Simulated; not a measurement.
# SnNi3N, PBE +U: a self-consistent calculation at fixed positions

Program: an electronic-structure code (development build), plane waves with its own PAW datasets. The cell is a known structure type with other elements put in, at an estimated volume. It was generated, and needn't be a real material.

## Input

Lengths are in Å, energies in eV and positions fractional. Keys for the starting density, mixing and convergence are left out.

```yaml
crystal:
  lattice:
    - [3.86575144, 0.0, 0.0]
    - [0.0, 3.86575144, 0.0]
    - [0.0, 0.0, 3.86575144]
  atoms:
    - { symbol: Sn, position: [0.0, 0.0, 0.0] }
    - { symbol: Ni, position: [0.0, 0.5, 0.5], spin: 2.0 }
    - { symbol: Ni, position: [0.5, 0.0, 0.5], spin: 2.0 }
    - { symbol: Ni, position: [0.5, 0.5, 0.0], spin: 2.0 }
    - { symbol: "N", position: [0.5, 0.5, 0.5] }
kpoints:
  mp_grid: { grid: [5, 5, 5], shift: [0.0, 0.0, 0.0] }
magnetization:
  spin_polarized: true
scf:
  occupations: { method: cold, width: 0.0377 }
hamiltonian:
  pseudopotentials: { kind: paw }
  xc: pbe
  hubbard:
    projectors: all-electron-ortho-atomic
    sites:
      - { species: Ni, l: d, u_eff: 2.21 }
      - { species: "N", l: p, u_eff: 0.0 }
    v: [{ species: [Ni, "N"], l: [d, p], v: 1.36, r_cut: 2.319 }]
basis:
  ecutwfc: 420
```

## Result

- Free energy: -23924.8997 eV per cell, -4784.9799 eV per atom (its zero depends on the PAW datasets)
- Energy extrapolated to zero smearing: -23924.8989 eV per cell
- Valence electrons: 73
- k-points at the start of the run: 10
- Spin: collinear
- Total spin moment of the cell: about -0.4 μB

Electrons near each atom are the smooth valence density's integral over a sphere (radii in Å: Sn 1.40, Ni 1.38, N 1.02). The spheres may overlap, only waves up to 11 Å⁻¹ are summed, and the values aren't ionic charges. The spin moments are the program's own, from other spheres that don't overlap.

| Atom | Electrons | Spin moment, μB |
|---|---|---|
| Sn 1 | 12.44 | -0.03 |
| Ni 2 | 18.19 | -0.11 |
| Ni 3 | 18.19 | -0.11 |
| Ni 4 | 18.19 | -0.11 |
| N 5 | 5.02 | -0.04 |

Long-wave Fourier components of the smooth valence density, as its integral over the cell times exp(-iG·r), in electrons:

| h k l | d, Å | Re | Im |
|---|---|---|---|
| 0 0 1 | 3.866 | -9.15 | 0.00 |
| 0 1 0 | 3.866 | -9.15 | 0.00 |
| 1 0 0 | 3.866 | -9.15 | 0.00 |
| 0 1 1 | 2.733 | -2.54 | 0.00 |
| 0 1 -1 | 2.733 | -2.54 | 0.00 |
| 1 0 1 | 2.733 | -2.54 | 0.00 |
| 1 0 -1 | 2.733 | -2.54 | 0.00 |
| 1 1 0 | 2.733 | -2.54 | 0.00 |
| 1 -1 0 | 2.733 | -2.54 | 0.00 |
| 1 1 1 | 2.232 | 37.9 | 0.00 |
| 1 1 -1 | 2.232 | 37.9 | 0.00 |
| 1 -1 1 | 2.232 | 37.9 | 0.00 |
| 1 -1 -1 | 2.232 | 37.9 | 0.00 |
| 0 0 2 | 1.933 | 37.5 | 0.00 |

This state isn't known to be the ground state.
